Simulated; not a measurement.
# Al2LaHg2, a composed functional: a self-consistent calculation at fixed positions

Program: an electronic-structure code (development build), plane waves with its own PAW datasets. The cell is a known structure type with other elements put in, then strained and with its atoms displaced. It was generated, and needn't be a real material.

## Input

Lengths are in Å, energies in eV and positions fractional. Keys for the starting density, mixing and convergence are left out.

```yaml
crystal:
  lattice:
    - [0.010012, 4.704011, -0.010937]
    - [4.676925, 0.010012, 0.006737]
    - [2.334823, 2.371046, -5.977177]
  atoms:
    - { symbol: Al, position: [0.793675, 0.266765, 0.465789] }
    - { symbol: Al, position: [0.308368, 0.831539, 0.494109] }
    - { symbol: La, position: [0.964048, 0.99134, 0.997724] }
    - { symbol: Hg, position: [0.421504, 0.389152, 0.221599] }
    - { symbol: Hg, position: [0.62629, 0.679205, 0.75555] }
kpoints:
  mp_grid: { grid: [4, 4, 3], shift: [0.5, 0.0, 0.0] }
magnetization:
  spin_polarized: false
scf:
  occupations: { method: cold, width: 0.0866 }
  lower_state_search: "off"
hamiltonian:
  pseudopotentials: { kind: paw }
  xc: { exchange: r2scan, correlation: pbesol }
basis:
  ecutwfc: 500
```

## Result

- Free energy: -35044.7210 eV per cell, -7008.9442 eV per atom (its zero depends on the PAW datasets)
- Energy extrapolated to zero smearing: -35044.7218 eV per cell
- Valence electrons: 57
- k-points at the start of the run: 24
- Spin: not polarised

Electrons near each atom are the smooth valence density's integral over a sphere (radii in Å: Al 1.40, La 1.40, Hg 1.40). The spheres may overlap, only waves up to 11 Å⁻¹ are summed, and the values aren't ionic charges.

| Atom | Electrons |
|---|---|
| Al 1 | 1.88 |
| Al 2 | 1.94 |
| La 3 | 8.07 |
| Hg 4 | 18.76 |
| Hg 5 | 18.72 |

Long-wave Fourier components of the smooth valence density, as its integral over the cell times exp(-iG·r), in electrons:

| h k l | d, Å | Re | Im |
|---|---|---|---|
| 0 0 1 | 5.975 | 7.92 | -0.12 |
| 1 0 1 | 4.384 | -15.0 | 3.18 |
| 1 0 0 | 4.370 | -19.0 | 5.31 |
| 0 1 0 | 4.359 | -12.1 | 4.36 |
| 0 1 1 | 4.351 | -21.1 | 4.43 |
| 1 1 1 | 3.324 | 28.9 | -5.73 |
| 1 -1 0 | 3.309 | 29.0 | 2.47 |
| 1 0 2 | 3.047 | 20.3 | 0.93 |
| 0 1 -1 | 3.037 | 21.4 | -4.93 |
| 1 0 -1 | 3.033 | 16.5 | -1.99 |
| 0 1 2 | 3.028 | 15.2 | -0.49 |
| 0 0 2 | 2.987 | -19.5 | -3.17 |
| 1 1 2 | 2.906 | 8.78 | -0.22 |
| 1 1 0 | 2.903 | 4.45 | 0.42 |

This state isn't known to be the ground state.
